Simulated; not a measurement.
# CsCl3Sn, PBE with spin-orbit coupling: a self-consistent calculation at fixed positions

Program: an electronic-structure code (development build), plane waves with its own PAW datasets. The cell is a known structure type with other elements put in, then strained and with its atoms displaced. It was generated, and needn't be a real material.

## Input

Lengths are in Å, energies in eV and positions fractional. Keys for the starting density, mixing and convergence are left out.

```yaml
crystal:
  lattice:
    - [5.747929, 0.003229, 0.013881]
    - [0.003229, 5.65768, -0.061183]
    - [0.013881, -0.061183, 5.647528]
  atoms:
    - { symbol: Cs, position: [0.014115, 0.993821, 0.004975] }
    - { symbol: Cl, position: [0.012521, 0.502033, 0.517352] }
    - { symbol: Cl, position: [0.515228, 0.001004, 0.484633] }
    - { symbol: Cl, position: [0.484124, 0.50377, 0.997039] }
    - { symbol: Sn, position: [0.513664, 0.50097, 0.492118] }
kpoints:
  mp_grid: { grid: [3, 3, 3], shift: [0.0, 0.5, 0.0] }
magnetization:
  noncollinear: true
  spin_orbit: true
scf:
  occupations: { method: gaussian, width: 0.0222 }
hamiltonian:
  pseudopotentials: { kind: paw_fr }
  xc: pbe
basis:
  ecutwfc: 420
```

## Result

- Free energy: -14947.1808 eV per cell, -2989.4362 eV per atom (its zero depends on the PAW datasets)
- Energy extrapolated to zero smearing: -14947.1808 eV per cell
- Valence electrons: 44
- k-points at the start of the run: 14
- Spin: spinor wavefunctions, with every site's spin moment under 0.01 μB

Electrons near each atom are the smooth valence density's integral over a sphere (radii in Å: Cs 1.40, Cl 1.28, Sn 1.40). The spheres may overlap, only waves up to 11 Å⁻¹ are summed, and the values aren't ionic charges.

| Atom | Electrons |
|---|---|
| Cs 1 | 6.67 |
| Cl 2 | 6.17 |
| Cl 3 | 6.19 |
| Cl 4 | 6.18 |
| Sn 5 | 11.92 |

Long-wave Fourier components of the smooth valence density, as the integral over the cell of the density times exp(-iG·r), in electrons:

| h k l | d, Å | Re | Im |
|---|---|---|---|
| 1 0 0 | 5.748 | -11.1 | -0.07 |
| 0 1 0 | 5.657 | -11.1 | 0.49 |
| 0 0 1 | 5.646 | -11.0 | -0.58 |
| 0 1 -1 | 4.040 | 9.66 | 0.96 |
| 1 0 1 | 4.038 | 9.76 | -0.59 |
| 1 1 0 | 4.034 | 9.65 | 0.17 |
| 1 -1 0 | 4.029 | 9.58 | -0.03 |
| 1 0 -1 | 4.018 | 9.48 | -3.08 |
| 0 1 1 | 3.954 | 9.52 | -0.54 |
| 1 -1 1 | 3.309 | 6.78 | -0.40 |
| 1 1 -1 | 3.301 | 6.88 | 0.67 |
| 1 1 1 | 3.264 | 6.61 | -0.35 |
| 1 -1 -1 | 3.251 | 6.61 | 0.63 |
| 2 0 0 | 2.874 | 20.1 | -2.32 |

This state isn't known to be the ground state.
